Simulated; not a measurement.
# RbO8AuSe2, a composed functional: a self-consistent calculation at fixed positions

Program: an electronic-structure code (development build), plane waves with its own PAW datasets. The cell is a known structure type with other elements put in, at an estimated volume, with no exact symmetry. It was generated, and needn't be a real material.

## Input

Lengths are in Å, energies in eV and positions fractional. Keys for the starting density, mixing and convergence are left out.

```yaml
crystal:
  lattice:
    - [-0.00906285, 5.2991385, 0.01293846]
    - [5.40143508, -2.65892107, 0.01588839]
    - [3.26760979, -0.02209479, -6.67528223]
  atoms:
    - { symbol: Rb, position: [0.504483, 0.009331, 0.511506] }
    - { symbol: O, position: [0.654496, 0.341517, 0.077194] }
    - { symbol: O, position: [0.33556, 0.6357, 0.923098] }
    - { symbol: Au, position: [0.002056, 0.988041, 0.993484] }
    - { symbol: O, position: [0.355791, 0.234434, 0.791223] }
    - { symbol: O, position: [0.103021, 0.726959, 0.229569] }
    - { symbol: O, position: [0.649291, 0.768203, 0.207515] }
    - { symbol: O, position: [0.85284, 0.201623, 0.785472] }
    - { symbol: Se, position: [0.665678, 0.384817, 0.837859] }
    - { symbol: Se, position: [0.309011, 0.574611, 0.162141] }
    - { symbol: O, position: [0.851911, 0.714948, 0.677035] }
    - { symbol: O, position: [0.149283, 0.309747, 0.324348] }
kpoints:
  mp_grid: { grid: [4, 4, 3], shift: [0.0, 0.0, 0.0] }
magnetization:
  spin_polarized: false
scf:
  occupations: { method: gaussian, width: 0.0241 }
  lower_state_search: "off"
hamiltonian:
  pseudopotentials: { kind: paw }
  xc: { exchange: slater, correlation: pbe }
basis:
  ecutwfc: 420
```

## Result

- Free energy: -30956.3758 eV per cell, -2579.6980 eV per atom (its zero depends on the PAW datasets)
- Energy extrapolated to zero smearing: -30956.3758 eV per cell
- Valence electrons: 108
- k-points at the start of the run: 26
- Spin: not polarised

Electrons near each atom are the smooth valence density's integral over a sphere (radii in Å: Rb 1.40, O 0.95, Au 1.40, Se 1.40). The spheres may overlap, only waves up to 11 Å⁻¹ are summed, and the values aren't ionic charges.

| Atom | Electrons |
|---|---|
| Rb 1 | 7.42 |
| O 2 | 5.60 |
| O 3 | 5.64 |
| Au 4 | 18.13 |
| O 5 | 5.85 |
| O 6 | 5.50 |
| O 7 | 5.62 |
| O 8 | 5.53 |
| Se 9 | 17.54 |
| Se 10 | 18.32 |
| O 11 | 5.62 |
| O 12 | 6.11 |

Long-wave Fourier components of the smooth valence density, as its integral over the cell times exp(-iG·r), in electrons:

| h k l | d, Å | Re | Im |
|---|---|---|---|
| 0 0 1 | 6.689 | 34.4 | 1.14 |
| 0 1 1 | 5.136 | 13.7 | 4.60 |
| 0 1 0 | 4.857 | -7.55 | -1.94 |
| 1 -1 0 | 4.654 | 8.41 | -0.20 |
| 1 0 0 | 4.650 | -0.69 | 0.06 |
| 1 -1 -1 | 4.271 | -9.92 | -1.22 |
| 1 0 1 | 4.246 | -15.3 | -2.70 |
| 0 1 2 | 3.578 | 43.7 | 2.45 |
| 1 0 -1 | 3.498 | 25.0 | 1.87 |
| 1 -1 1 | 3.487 | 32.4 | 0.01 |
| 0 0 2 | 3.344 | -9.98 | 1.18 |
| 0 1 -1 | 3.304 | -21.8 | -5.27 |
| 1 -1 -2 | 3.040 | -3.23 | -1.75 |
| 1 0 2 | 3.024 | 0.74 | 0.21 |

This state isn't known to be the ground state.
